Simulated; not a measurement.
# Sm2Te6, PBE +U: a self-consistent calculation at fixed positions

Program: an electronic-structure code (development build), plane waves with its own PAW datasets. The cell matches entry 4110943 of the Crystallography Open Database, at 1.020 times its volume per atom.

## Input

Lengths are in Å, energies in eV and positions fractional. Keys for the starting density, mixing and convergence are left out.

```yaml
crystal:
  lattice:
    - [2.1817721, 12.92361323, 0.0]
    - [2.1817721, -12.92361323, 0.0]
    - [0.0, 0.0, -4.37632988]
  atoms:
    - { symbol: Sm, position: [0.16959, 0.83041, 0.75], spin: 5.0 }
    - { symbol: Sm, position: [0.83041, 0.16959, 0.25], spin: 5.0 }
    - { symbol: Te, position: [0.29533, 0.70467, 0.75], spin: 0.0 }
    - { symbol: Te, position: [0.70467, 0.29533, 0.25], spin: 0.0 }
    - { symbol: Te, position: [0.429, 0.571, 0.25], spin: 0.0 }
    - { symbol: Te, position: [0.571, 0.429, 0.75], spin: 0.0 }
    - { symbol: Te, position: [0.07094, 0.92906, 0.25], spin: 0.0 }
    - { symbol: Te, position: [0.92906, 0.07094, 0.75], spin: 0.0 }
kpoints:
  mp_grid: { grid: [4, 4, 4], shift: [0.0, 0.0, 0.5] }
magnetization:
  spin_polarized: true
scf:
  occupations: { method: gaussian, width: 0.0189 }
hamiltonian:
  pseudopotentials: { kind: paw }
  xc: pbe
  hubbard: { projectors: atomic, sites: [{ species: Sm, l: f, u_eff: 5.29 }] }
basis:
  ecutwfc: 420
```

## Result

- Free energy: -58373.7527 eV per cell, -7296.7191 eV per atom (its zero depends on the PAW datasets)
- Energy extrapolated to zero smearing: -58373.7519 eV per cell
- Valence electrons: 128
- k-points at the start of the run: 32 (the crystal's symmetry wasn't imposed)
- Spin: collinear
- Total spin moment of the cell: about 11.0 μB

Electrons near each atom are the smooth valence density's integral over a sphere (radii in Å: Sm 1.40, Te 1.40). The spheres may overlap, only waves up to 11 Å⁻¹ are summed, and the values aren't ionic charges. The spin moments are the program's own, from other spheres that don't overlap.

| Atom | Electrons | Spin moment, μB |
|---|---|---|
| Sm 1 | 13.72 | 5.59 |
| Sm 2 | 13.72 | 5.59 |
| Te 3 | 14.17 | -0.11 |
| Te 4 | 14.17 | -0.11 |
| Te 5 | 14.01 | -0.03 |
| Te 6 | 14.01 | -0.03 |
| Te 7 | 14.02 | -0.03 |
| Te 8 | 14.02 | -0.03 |

Long-wave Fourier components of the smooth valence density, as its integral over the cell times exp(-iG·r), in electrons:

| h k l | d, Å | Re | Im |
|---|---|---|---|
| 1 -1 0 | 12.924 | -3.57 | 0.00 |
| 2 -2 0 | 6.462 | -11.8 | 0.00 |
| 3 -3 0 | 4.308 | -16.5 | 0.00 |
| 0 1 0 | 4.303 | 4.25 | 0.00 |
| 1 0 0 | 4.303 | 4.25 | 0.00 |
| 1 -1 1 | 4.145 | 6.13 | 0.00 |
| 1 -1 -1 | 4.145 | -6.13 | 0.00 |
| 1 -2 0 | 3.893 | -4.17 | 0.01 |
| 2 -1 0 | 3.893 | -4.17 | -0.01 |
| 2 -2 1 | 3.623 | 1.42 | 0.00 |
| 2 -2 -1 | 3.623 | -1.42 | 0.00 |
| 2 -3 0 | 3.334 | -9.26 | -0.01 |
| 3 -2 0 | 3.334 | -9.26 | 0.01 |
| 4 -4 0 | 3.231 | -60.4 | 0.00 |

This state isn't known to be the ground state. An open f shell has many self-consistent states, and a run often ends in a higher one.
